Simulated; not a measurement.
# Sn2Ca6H4, a composed functional: a self-consistent calculation at fixed positions

Program: an electronic-structure code (development build), plane waves with its own PAW datasets. The cell is a slab in vacuum. It was generated, and needn't be a real material.

## Input

Lengths are in Å, energies in eV and positions fractional. Keys for the starting density, mixing and convergence are left out.

```yaml
crystal:
  lattice:
    - [8.685562, 0.0, 0.0]
    - [4.355085, 7.600055, 0.0]
    - [0.0, 0.0, 19.60081258]
  atoms:
    - { symbol: Sn, position: [0.590584, 0.808713, 0.49238255] }
    - { symbol: Sn, position: [0.274623, 0.460412, 0.43365549] }
    - { symbol: Ca, position: [0.0464, 0.906527, 0.45990417] }
    - { symbol: Ca, position: [0.826017, 0.359783, 0.46432984] }
    - { symbol: Ca, position: [0.39805, 0.603451, 0.56634451] }
    - { symbol: Ca, position: [0.23093, 0.12531, 0.55551051] }
    - { symbol: Ca, position: [0.631411, 0.139179, 0.55129226] }
    - { symbol: Ca, position: [0.011959, 0.597046, 0.56088689] }
    - { symbol: H, position: [0.093303, 0.126883, 0.46263643] }
    - { symbol: H, position: [0.663913, 0.368477, 0.56209745] }
    - { symbol: H, position: [0.772208, 0.135848, 0.46048266] }
    - { symbol: H, position: [0.97782, 0.357757, 0.55822146] }
kpoints:
  mp_grid: { grid: [3, 3, 1], shift: [0.5, 0.0, 0.0] }
magnetization:
  spin_polarized: false
scf:
  occupations: { method: fermi_dirac }
  lower_state_search: "off"
hamiltonian:
  pseudopotentials: { kind: paw }
  xc:
    exchange: { pbe: { weight: 1.0, kappa: 0.922, mu: 0.2643 } }
    correlation: pbe
efield:
  axis: 3
  dipole_correction: true
basis:
  ecutwfc: 420
```

## Result

- Free energy: -23171.8027 eV per cell, -1930.9836 eV per atom (its zero depends on the PAW datasets)
- Energy extrapolated to zero smearing: -23171.6635 eV per cell
- Valence electrons: 92
- k-points at the start of the run: 5
- Spin: not polarised

Electrons near each atom are the smooth valence density's integral over a sphere (radii in Å: Sn 1.40, Ca 1.40, H 0.66). The spheres may overlap, only waves up to 11 Å⁻¹ are summed, and the values aren't ionic charges.

| Atom | Electrons |
|---|---|
| Sn 1 | 12.17 |
| Sn 2 | 12.11 |
| Ca 3 | 8.40 |
| Ca 4 | 8.40 |
| Ca 5 | 8.41 |
| Ca 6 | 8.42 |
| Ca 7 | 8.41 |
| Ca 8 | 8.40 |
| H 9 | 0.69 |
| H 10 | 0.67 |
| H 11 | 0.68 |
| H 12 | 0.68 |

Long-wave Fourier components of the smooth valence density, as its integral over the cell times exp(-iG·r), in electrons:

| h k l | d, Å | Re | Im |
|---|---|---|---|
| 0 0 1 | 19.601 | -85.9 | 3.40 |
| 0 0 2 | 9.800 | 69.4 | -5.63 |
| 0 1 0 | 7.600 | -8.34 | 1.37 |
| 1 1 0 | 7.546 | -0.67 | 5.46 |
| 1 0 0 | 7.536 | -2.21 | -7.21 |
| 0 1 1 | 7.086 | 6.21 | 0.23 |
| 0 1 -1 | 7.086 | 7.39 | -3.44 |
| 1 1 1 | 7.043 | 2.47 | -6.28 |
| 1 1 -1 | 7.043 | -0.70 | -1.84 |
| 1 0 1 | 7.034 | 1.38 | 2.91 |
| 1 0 -1 | 7.034 | 2.91 | 8.19 |
| 0 0 3 | 6.534 | -47.0 | 6.14 |
| 0 1 2 | 6.006 | -1.90 | -0.78 |
| 0 1 -2 | 6.006 | -3.47 | 5.41 |

This state isn't known to be the ground state.
